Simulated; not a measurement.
# F14I2, PBE: a self-consistent calculation at fixed positions

Program: an electronic-structure code (development build), plane waves with its own PAW datasets. The cell is strained, with displaced atoms. It was generated, and needn't be a real material.

## Input

Lengths are in Å, energies in eV and positions fractional. Keys for the starting density, mixing and convergence are left out.

```yaml
crystal:
  lattice:
    - [-8.661866, -0.020736, 0.091395]
    - [-0.042626, -4.449992, 3.017054]
    - [-0.021581, 4.454459, 3.023508]
  atoms:
    - { symbol: F, position: [0.932159, 0.160651, 0.338299] }
    - { symbol: F, position: [0.067377, 0.333714, 0.163534] }
    - { symbol: F, position: [0.569982, 0.666982, 0.850764] }
    - { symbol: F, position: [0.429549, 0.832791, 0.677717] }
    - { symbol: I, position: [0.999973, 0.998254, 0.991142] }
    - { symbol: I, position: [0.496407, 0.507799, 0.501738] }
    - { symbol: F, position: [0.173321, 0.925013, 0.168539] }
    - { symbol: F, position: [0.830052, 0.166592, 0.915613] }
    - { symbol: F, position: [0.329789, 0.424994, 0.658867] }
    - { symbol: F, position: [0.667504, 0.659517, 0.416371] }
    - { symbol: F, position: [0.002168, 0.286593, 0.284611] }
    - { symbol: F, position: [0.500394, 0.795831, 0.788908] }
    - { symbol: F, position: [0.884472, 0.934747, 0.258393] }
    - { symbol: F, position: [0.118668, 0.257177, 0.941749] }
    - { symbol: F, position: [0.622389, 0.438348, 0.754804] }
    - { symbol: F, position: [0.384785, 0.753496, 0.43795] }
kpoints:
  mp_grid: { grid: [2, 4, 4], shift: [0.5, 0.0, 0.0] }
magnetization:
  spin_polarized: false
scf:
  occupations: { method: fermi_dirac }
  lower_state_search: "off"
hamiltonian:
  pseudopotentials: { kind: paw }
  xc: pbe
basis:
  ecutwfc: 420
```

## Result

- Free energy: -26175.6614 eV per cell, -1635.9788 eV per atom (its zero depends on the PAW datasets)
- Energy extrapolated to zero smearing: -26175.6196 eV per cell
- Valence electrons: 132
- k-points at the start of the run: 16
- Spin: not polarised

Electrons near each atom are the smooth valence density's integral over a sphere (radii in Å: F 0.96, I 1.40). The spheres may overlap, only waves up to 11 Å⁻¹ are summed, and the values aren't ionic charges.

| Atom | Electrons |
|---|---|
| F 1 | 9.31 |
| F 2 | 9.89 |
| F 3 | 9.06 |
| F 4 | 9.91 |
| I 5 | 17.71 |
| I 6 | 18.29 |
| F 7 | 6.77 |
| F 8 | 6.80 |
| F 9 | 6.83 |
| F 10 | 6.81 |
| F 11 | 10.71 |
| F 12 | 10.81 |
| F 13 | 7.51 |
| F 14 | 7.65 |
| F 15 | 7.46 |
| F 16 | 7.48 |

Long-wave Fourier components of the smooth valence density, as its integral over the cell times exp(-iG·r), in electrons:

| h k l | d, Å | Re | Im |
|---|---|---|---|
| 1 0 0 | 8.660 | 0.01 | -0.46 |
| 0 0 1 | 5.002 | 0.59 | 0.50 |
| 0 1 0 | 4.995 | 0.07 | 0.88 |
| 0 1 -1 | 4.452 | 39.7 | -0.96 |
| 1 1 0 | 4.365 | 38.9 | -38.9 |
| 1 0 1 | 4.359 | 37.6 | -36.6 |
| 2 0 0 | 4.330 | 41.3 | 0.41 |
| 1 0 -1 | 4.304 | 38.2 | 37.3 |
| 1 -1 0 | 4.289 | 38.7 | 38.5 |
| 1 1 -1 | 3.967 | -2.73 | -1.67 |
| 1 -1 1 | 3.952 | 1.31 | -1.55 |
| 2 1 0 | 3.305 | -2.48 | 16.2 |
| 2 0 1 | 3.298 | 2.32 | -16.4 |
| 2 0 -1 | 3.250 | -1.59 | -16.4 |

This state isn't known to be the ground state.
